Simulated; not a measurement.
# AuPr2, r2SCAN: a self-consistent calculation at fixed positions

Program: an electronic-structure code (development build), plane waves with its own PAW datasets. The cell is a known structure type with other elements put in, at an estimated volume. It was generated, and needn't be a real material.

## Input

Lengths are in Å, energies in eV and positions fractional. Keys for the starting density, mixing and convergence are left out.

```yaml
crystal:
  lattice:
    - [2.023, 3.503934, 0.0]
    - [-2.023, 3.503934, 0.0]
    - [0.0, 0.0, 6.596323]
  atoms:
    - { symbol: Au, position: [0.0, 0.0, 0.0] }
    - { symbol: Pr, position: [0.3333, 0.3334, 0.25] }
    - { symbol: Pr, position: [0.6667, 0.6666, 0.75] }
kpoints:
  mp_grid: { grid: [5, 5, 3], shift: [0.0, 0.0, 0.0] }
magnetization:
  spin_polarized: false
scf:
  occupations: { method: gaussian, width: 0.1352 }
  lower_state_search: standard
hamiltonian:
  pseudopotentials: { kind: paw }
  xc: r2scan
basis:
  ecutwfc: 500
```

## Result

- Free energy: -27058.5182 eV per cell, -9019.5061 eV per atom (its zero depends on the PAW datasets)
- Energy extrapolated to zero smearing: -27058.4100 eV per cell
- Valence electrons: 45
- k-points at the start of the run: 24
- Spin: not polarised

Electrons near each atom are the smooth valence density's integral over a sphere (radii in Å: Au 1.40, Pr 1.40). The spheres may overlap, only waves up to 11 Å⁻¹ are summed, and the values aren't ionic charges.

| Atom | Electrons |
|---|---|
| Au 1 | 18.15 |
| Pr 2 | 10.45 |
| Pr 3 | 10.45 |

Long-wave Fourier components of the smooth valence density, as its integral over the cell times exp(-iG·r), in electrons:

| h k l | d, Å | Re | Im |
|---|---|---|---|
| 0 0 1 | 6.596 | 17.1 | 0.00 |
| 0 1 0 | 3.504 | 6.52 | 0.00 |
| 1 1 0 | 3.504 | 6.52 | 0.00 |
| 1 0 0 | 3.504 | 6.52 | 0.00 |
| 0 0 2 | 3.298 | 0.02 | 0.00 |
| 0 1 1 | 3.095 | 1.89 | 0.00 |
| 0 1 -1 | 3.095 | 22.0 | 0.00 |
| 1 0 1 | 3.095 | 1.89 | 0.00 |
| 1 0 -1 | 3.095 | 22.0 | 0.00 |
| 1 1 1 | 3.095 | 22.0 | 0.00 |
| 1 1 -1 | 3.095 | 1.89 | 0.00 |
| 0 1 2 | 2.402 | 13.0 | 0.00 |
| 0 1 -2 | 2.402 | 13.0 | 0.00 |
| 1 1 2 | 2.402 | 13.0 | 0.00 |

This state isn't known to be the ground state.
